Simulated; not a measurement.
# BPO4, r2SCAN: a self-consistent calculation at fixed positions

Program: an electronic-structure code (development build), plane waves with its own PAW datasets. The cell is a crystal's, with a point defect. It was generated, and needn't be a real material.

## Input

Lengths are in Å, energies in eV and positions fractional. Keys for the starting density, mixing and convergence are left out.

```yaml
crystal:
  lattice:
    - [-0.113486, 4.425955, 0.030129]
    - [4.286289, -0.113486, 0.0002]
    - [2.086247, 2.133144, -3.338195]
  atoms:
    - { symbol: B, position: [0.962714, 0.975476, 0.028994] }
    - { symbol: P, position: [0.757563, 0.247662, 0.486052] }
    - { symbol: O, position: [0.361235, 0.275445, 0.73999] }
    - { symbol: O, position: [0.76796, 0.134596, 0.237102] }
    - { symbol: O, position: [0.855214, 0.00139, 0.74796] }
    - { symbol: O, position: [8.0e-06, 0.587465, 0.258066] }
kpoints:
  mp_grid: { grid: [5, 5, 5], shift: [0.0, 0.0, 0.0] }
magnetization:
  spin_polarized: false
scf:
  occupations: { method: fermi_dirac, width: 0.0695 }
  lower_state_search: "off"
hamiltonian:
  pseudopotentials: { kind: paw }
  xc: r2scan
basis:
  ecutwfc: 500
```

## Result

- Free energy: -3191.4377 eV per cell, -531.9063 eV per atom (its zero depends on the PAW datasets)
- Energy extrapolated to zero smearing: -3191.4377 eV per cell
- Valence electrons: 32
- k-points at the start of the run: 63
- Spin: not polarised

Electrons near each atom are the smooth valence density's integral over a sphere (radii in Å: B 1.15, P 1.39, O 0.95). The spheres may overlap, only waves up to 11 Å⁻¹ are summed, and the values aren't ionic charges.

| Atom | Electrons |
|---|---|
| B 1 | 4.38 |
| P 2 | 11.92 |
| O 3 | 5.90 |
| O 4 | 6.29 |
| O 5 | 6.17 |
| O 6 | 6.24 |

Long-wave Fourier components of the smooth valence density, as its integral over the cell times exp(-iG·r), in electrons:

| h k l | d, Å | Re | Im |
|---|---|---|---|
| 1 0 0 | 3.715 | 6.90 | 7.56 |
| 1 0 1 | 3.668 | 6.23 | -7.18 |
| 0 1 0 | 3.610 | 4.57 | -7.99 |
| 0 1 1 | 3.608 | 5.45 | 7.03 |
| 0 0 1 | 3.353 | -0.88 | -0.35 |
| 1 -1 0 | 3.159 | -0.81 | 2.57 |
| 1 1 1 | 2.999 | -1.87 | -0.01 |
| 1 -1 -1 | 2.310 | 1.29 | -10.6 |
| 1 -1 1 | 2.289 | 0.79 | 11.3 |
| 1 1 0 | 2.246 | 0.96 | 9.60 |
| 1 1 2 | 2.224 | 1.90 | -9.74 |
| 2 0 1 | 2.211 | -5.19 | -1.66 |
| 0 2 1 | 2.141 | -6.25 | -1.02 |
| 1 0 -1 | 2.006 | -2.84 | 3.74 |

This state isn't known to be the ground state.
